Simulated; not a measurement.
# Cu4S2O10, PBE +U: a self-consistent calculation at fixed positions

Program: an electronic-structure code (development build), plane waves with its own PAW datasets. The cell matches entry 9009694 of the Crystallography Open Database, at 1.048 times its volume per atom.

## Input

Lengths are in Å, energies in eV and positions fractional. Keys for the starting density, mixing and convergence are left out.

```yaml
crystal:
  lattice:
    - [4.75927748, 3.20959172, 0.0]
    - [4.75927748, -3.20959172, 0.0]
    - [4.1512074, 0.0, -6.55642535]
  atoms:
    - { symbol: Cu, position: [0.5, 0.0, 0.0] }
    - { symbol: Cu, position: [0.0, 0.5, 0.0] }
    - { symbol: Cu, position: [0.0721, 0.0721, 0.7818] }
    - { symbol: Cu, position: [0.9279, 0.9279, 0.2182] }
    - { symbol: S, position: [0.6024, 0.6024, 0.6843] }
    - { symbol: S, position: [0.3976, 0.3976, 0.3157] }
    - { symbol: O, position: [0.7038, 0.7038, 0.7768] }
    - { symbol: O, position: [0.2962, 0.2962, 0.2232] }
    - { symbol: O, position: [0.2947, 0.2947, 0.5407] }
    - { symbol: O, position: [0.7053, 0.7053, 0.4593] }
    - { symbol: O, position: [0.1514, 0.1514, 0.9783] }
    - { symbol: O, position: [0.8486, 0.8486, 0.0217] }
    - { symbol: O, position: [0.6822, 0.301, 0.7502] }
    - { symbol: O, position: [0.699, 0.3178, 0.2498] }
    - { symbol: O, position: [0.3178, 0.699, 0.2498] }
    - { symbol: O, position: [0.301, 0.6822, 0.7502] }
kpoints:
  mp_grid: { grid: [4, 4, 3], shift: [0.0, 0.0, 0.0] }
magnetization:
  spin_polarized: true
scf:
  occupations: { method: fermi_dirac }
hamiltonian:
  pseudopotentials: { kind: paw }
  xc: pbe
  hubbard:
    projectors: all-electron-ortho-atomic
    sites: [{ species: Cu, l: d, u_eff: 6.49 }]
basis:
  ecutwfc: 420
```

## Result

- Free energy: -33964.8273 eV per cell, -2122.8017 eV per atom (its zero depends on the PAW datasets)
- Energy extrapolated to zero smearing: -33964.8271 eV per cell
- Valence electrons: 148
- k-points at the start of the run: 17
- Spin: collinear
- Total spin moment of the cell: about 0.0 μB

Electrons near each atom are the smooth valence density's integral over a sphere (radii in Å: Cu 1.40, S 1.32, O 0.95). The spheres may overlap, only waves up to 11 Å⁻¹ are summed, and the values aren't ionic charges. The spin moments are the program's own, from other spheres that don't overlap.

| Atom | Electrons | Spin moment, μB |
|---|---|---|
| Cu 1 | 18.68 | 0.68 |
| Cu 2 | 18.68 | 0.68 |
| Cu 3 | 18.68 | -0.67 |
| Cu 4 | 18.68 | -0.67 |
| S 5 | 9.78 | 0.00 |
| S 6 | 9.78 | 0.00 |
| O 7 | 5.90 | 0.01 |
| O 8 | 5.90 | 0.01 |
| O 9 | 5.96 | -0.01 |
| O 10 | 5.96 | -0.01 |
| O 11 | 5.70 | -0.04 |
| O 12 | 5.70 | -0.04 |
| O 13 | 5.90 | 0.01 |
| O 14 | 5.90 | 0.01 |
| O 15 | 5.90 | 0.01 |
| O 16 | 5.90 | 0.01 |

Long-wave Fourier components of the smooth valence density, as its integral over the cell times exp(-iG·r), in electrons:

| h k l | d, Å | Re | Im |
|---|---|---|---|
| 0 0 1 | 6.556 | 40.7 | 0.00 |
| 0 1 0 | 5.017 | 16.1 | 0.00 |
| 1 0 0 | 5.017 | 16.1 | 0.00 |
| 0 1 1 | 4.839 | 21.2 | 0.00 |
| 1 0 1 | 4.839 | 21.2 | 0.00 |
| 1 1 1 | 4.739 | 9.68 | 0.00 |
| 1 1 0 | 4.021 | -10.6 | 0.00 |
| 1 1 2 | 3.683 | -59.7 | 0.00 |
| 0 1 -1 | 3.465 | 10.3 | 0.00 |
| 1 0 -1 | 3.465 | 10.3 | 0.00 |
| 0 1 2 | 3.293 | -7.47 | 0.00 |
| 1 0 2 | 3.293 | -7.47 | 0.00 |
| 0 0 2 | 3.278 | -11.4 | 0.00 |
| 1 -1 0 | 3.210 | 19.2 | 0.00 |

This state isn't known to be the ground state.
